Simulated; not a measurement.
# N4AsB, HSE06: a self-consistent calculation at fixed positions

Program: an electronic-structure code (development build), plane waves with its own PAW datasets. The cell is a known structure type with other elements put in, at an estimated volume. It was generated, and needn't be a real material.

## Input

Lengths are in Å, energies in eV and positions fractional. Keys for the starting density, mixing and convergence are left out.

```yaml
crystal:
  lattice:
    - [0.0, 4.463252, 0.0]
    - [4.463252, 0.0, 0.0]
    - [2.231626, 2.231626, -3.405027]
  atoms:
    - { symbol: "N", position: [0.40589, 0.29022, 0.73524] }
    - { symbol: "N", position: [0.70978, 0.14113, 0.26476] }
    - { symbol: "N", position: [0.85887, 0.97454, 0.73524] }
    - { symbol: "N", position: [0.02546, 0.59411, 0.26476] }
    - { symbol: As, position: [0.0, 0.0, 0.0] }
    - { symbol: B, position: [0.75, 0.25, 0.5] }
kpoints:
  mp_grid: { grid: [3, 3, 3], shift: [0, 0, 0] }
magnetization:
  spin_polarized: false
scf:
  occupations: { method: gaussian, width: 0.0316 }
hamiltonian:
  pseudopotentials: { kind: paw }
  xc: hse06
basis:
  ecutwfc: 420
```

## Result

The hybrid ran on the mesh above. Its free energy and density were then corrected to a 5×5×5 mesh, by adding the change that a PBE run showed between the two meshes.

- Free energy: -6538.1084 eV per cell, -1089.6847 eV per atom (its zero depends on the PAW datasets)
- Valence electrons: 38
- k-points at the start of the run: 6
- Spin: not polarised

Electrons near each atom are the smooth valence density's integral over a sphere (radii in Å: N 1.02, As 1.40, B 1.15). The spheres may overlap, only waves up to 11 Å⁻¹ are summed, and the values aren't ionic charges.

| Atom | Electrons |
|---|---|
| N 1 | 5.08 |
| N 2 | 5.08 |
| N 3 | 5.08 |
| N 4 | 5.08 |
| As 5 | 16.90 |
| B 6 | 5.11 |

Long-wave Fourier components of the smooth valence density, as its integral over the cell times exp(-iG·r), in electrons:

| h k l | d, Å | Re | Im |
|---|---|---|---|
| 0 1 0 | 3.733 | 13.1 | -5.64 |
| 0 1 1 | 3.733 | 13.1 | 5.64 |
| 1 0 0 | 3.733 | 13.1 | 5.64 |
| 1 0 1 | 3.733 | 13.1 | -5.64 |
| 0 0 1 | 3.405 | 7.75 | 0.00 |
| 1 1 1 | 3.156 | 7.67 | 0.00 |
| 1 -1 0 | 3.156 | 7.67 | 0.00 |
| 1 1 0 | 2.315 | 9.20 | 8.60 |
| 1 1 2 | 2.315 | 9.20 | -8.60 |
| 1 -1 1 | 2.315 | 9.20 | 8.60 |
| 1 -1 -1 | 2.315 | 9.20 | -8.60 |
| 0 2 1 | 2.232 | 2.05 | 0.00 |
| 2 0 1 | 2.232 | 2.05 | 0.00 |
| 0 1 2 | 2.023 | 6.01 | 1.11 |

This state isn't known to be the ground state.
